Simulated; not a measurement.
# Cs3CaO6, r2SCAN: a self-consistent calculation at fixed positions

Program: an electronic-structure code (development build), plane waves with its own PAW datasets. The cell is a known structure type with other elements put in, at an estimated volume. It was generated, and needn't be a real material.

## Input

Lengths are in Å, energies in eV and positions fractional. Keys for the starting density, mixing and convergence are left out.

```yaml
crystal:
  lattice:
    - [0.0, 4.724303, 4.724303]
    - [4.724303, 0.0, 4.724303]
    - [4.724303, 4.724303, 0.0]
  atoms:
    - { symbol: Cs, position: [0.75, 0.75, 0.75] }
    - { symbol: Cs, position: [0.25, 0.25, 0.25] }
    - { symbol: Cs, position: [0.0, 0.0, 0.0] }
    - { symbol: Ca, position: [0.5, 0.5, 0.5] }
    - { symbol: O, position: [0.2965, 0.7035, 0.7035] }
    - { symbol: O, position: [0.7035, 0.2965, 0.7035] }
    - { symbol: O, position: [0.7035, 0.2965, 0.2965] }
    - { symbol: O, position: [0.2965, 0.7035, 0.2965] }
    - { symbol: O, position: [0.7035, 0.7035, 0.2965] }
    - { symbol: O, position: [0.2965, 0.2965, 0.7035] }
kpoints:
  mp_grid: { grid: [4, 4, 4], shift: [0.0, 0.0, 0.0] }
magnetization:
  spin_polarized: false
scf:
  occupations: { method: methfessel_paxton, width: 0.0186 }
  lower_state_search: "off"
hamiltonian:
  pseudopotentials: { kind: paw }
  xc: r2scan
basis:
  ecutwfc: 500
```

## Result

- Free energy: -22275.5701 eV per cell, -2227.5570 eV per atom (its zero depends on the PAW datasets)
- Energy extrapolated to zero smearing: -22275.5708 eV per cell
- Valence electrons: 73
- k-points at the start of the run: 8
- Spin: not polarised

Electrons near each atom are the smooth valence density's integral over a sphere (radii in Å: Cs 1.40, Ca 1.40, O 0.95). The spheres may overlap, only waves up to 11 Å⁻¹ are summed, and the values aren't ionic charges.

| Atom | Electrons |
|---|---|
| Cs 1 | 6.69 |
| Cs 2 | 6.69 |
| Cs 3 | 6.66 |
| Ca 4 | 10.45 |
| O 5 | 5.41 |
| O 6 | 5.41 |
| O 7 | 5.41 |
| O 8 | 5.41 |
| O 9 | 5.41 |
| O 10 | 5.41 |

Long-wave Fourier components of the smooth valence density, as its integral over the cell times exp(-iG·r), in electrons:

| h k l | d, Å | Re | Im |
|---|---|---|---|
| 0 0 1 | 5.455 | -11.6 | 0.00 |
| 0 1 0 | 5.455 | -11.6 | 0.00 |
| 1 0 0 | 5.455 | -11.6 | 0.00 |
| 1 1 1 | 5.455 | -11.6 | 0.00 |
| 0 1 1 | 4.724 | 14.6 | 0.00 |
| 1 0 1 | 4.724 | 14.6 | 0.00 |
| 1 1 0 | 4.724 | 14.6 | 0.00 |
| 0 1 -1 | 3.341 | 10.7 | 0.00 |
| 1 0 -1 | 3.341 | 10.7 | 0.00 |
| 1 1 2 | 3.341 | 10.7 | 0.00 |
| 1 2 1 | 3.341 | 10.7 | 0.00 |
| 1 -1 0 | 3.341 | 10.7 | 0.00 |
| 2 1 1 | 3.341 | 10.7 | 0.00 |
| 0 1 2 | 2.849 | -1.06 | 0.00 |

This state isn't known to be the ground state.
